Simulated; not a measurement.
# Ni2SmP2, PBE +U: a self-consistent calculation at fixed positions

Program: an electronic-structure code (development build), plane waves with its own PAW datasets. The cell matches entry 1538582 of the Crystallography Open Database, at 0.987 times its volume per atom.

## Input

Lengths are in Å, energies in eV and positions fractional. Keys for the starting density, mixing and convergence are left out.

```yaml
crystal:
  lattice:
    - [-1.95074071, 1.95074071, 4.68048352]
    - [1.95074071, -1.95074071, 4.68048352]
    - [1.95074071, 1.95074071, -4.68048352]
  atoms:
    - { symbol: Ni, position: [0.75, 0.25, 0.5], spin: 2.0 }
    - { symbol: Ni, position: [0.25, 0.75, 0.5], spin: 2.0 }
    - { symbol: Sm, position: [0.0, 0.0, 0.0], spin: 5.0 }
    - { symbol: P, position: [0.375, 0.375, 0.0] }
    - { symbol: P, position: [0.625, 0.625, 0.0] }
kpoints:
  mp_grid: { grid: [5, 5, 6], shift: [0.5, 0.5, 0.0] }
magnetization:
  spin_polarized: true
scf:
  occupations: { method: fermi_dirac }
hamiltonian:
  pseudopotentials: { kind: paw }
  xc: pbe
  hubbard:
    projectors: all-electron-ortho-atomic
    sites:
      - { species: Ni, l: d, u_eff: 4.39 }
      - { species: Sm, l: f, u_eff: 2.15 }
basis:
  ecutwfc: 420
```

## Result

- Free energy: -21435.5225 eV per cell, -4287.1045 eV per atom (its zero depends on the PAW datasets)
- Energy extrapolated to zero smearing: -21435.4741 eV per cell
- Valence electrons: 62
- k-points at the start of the run: 76 (the crystal's symmetry wasn't imposed)
- Spin: collinear
- Total spin moment of the cell: about 5.5 μB

Electrons near each atom are the smooth valence density's integral over a sphere (radii in Å: Ni 1.38, Sm 1.40, P 1.39). The spheres may overlap, only waves up to 11 Å⁻¹ are summed, and the values aren't ionic charges. The spin moments are the program's own, from other spheres that don't overlap.

| Atom | Electrons | Spin moment, μB |
|---|---|---|
| Ni 1 | 18.25 | -0.03 |
| Ni 2 | 18.25 | -0.03 |
| Sm 3 | 13.84 | 5.41 |
| P 4 | 4.97 | -0.02 |
| P 5 | 4.97 | -0.02 |

Long-wave Fourier components of the smooth valence density, as its integral over the cell times exp(-iG·r), in electrons:

| h k l | d, Å | Re | Im |
|---|---|---|---|
| 1 1 -1 | 4.681 | -19.8 | 0.00 |
| 0 1 -1 | 3.601 | 6.74 | 0.00 |
| 0 1 0 | 3.601 | 6.74 | 0.00 |
| 1 0 0 | 3.601 | 6.74 | 0.00 |
| 1 0 -1 | 3.601 | 6.74 | 0.00 |
| 0 0 1 | 2.759 | -15.5 | 0.00 |
| 1 -1 0 | 2.759 | -15.5 | 0.00 |
| 1 2 -2 | 2.437 | 8.27 | 0.00 |
| 1 2 -1 | 2.437 | 8.26 | 0.00 |
| 2 1 -1 | 2.437 | 8.27 | 0.00 |
| 2 1 -2 | 2.437 | 8.26 | 0.00 |
| 0 2 -1 | 2.377 | 30.7 | 0.00 |
| 1 1 0 | 2.377 | 30.7 | 0.00 |
| 1 1 -2 | 2.377 | 30.7 | 0.00 |

This state isn't known to be the ground state. An open f shell has many self-consistent states, and a run often ends in a higher one.
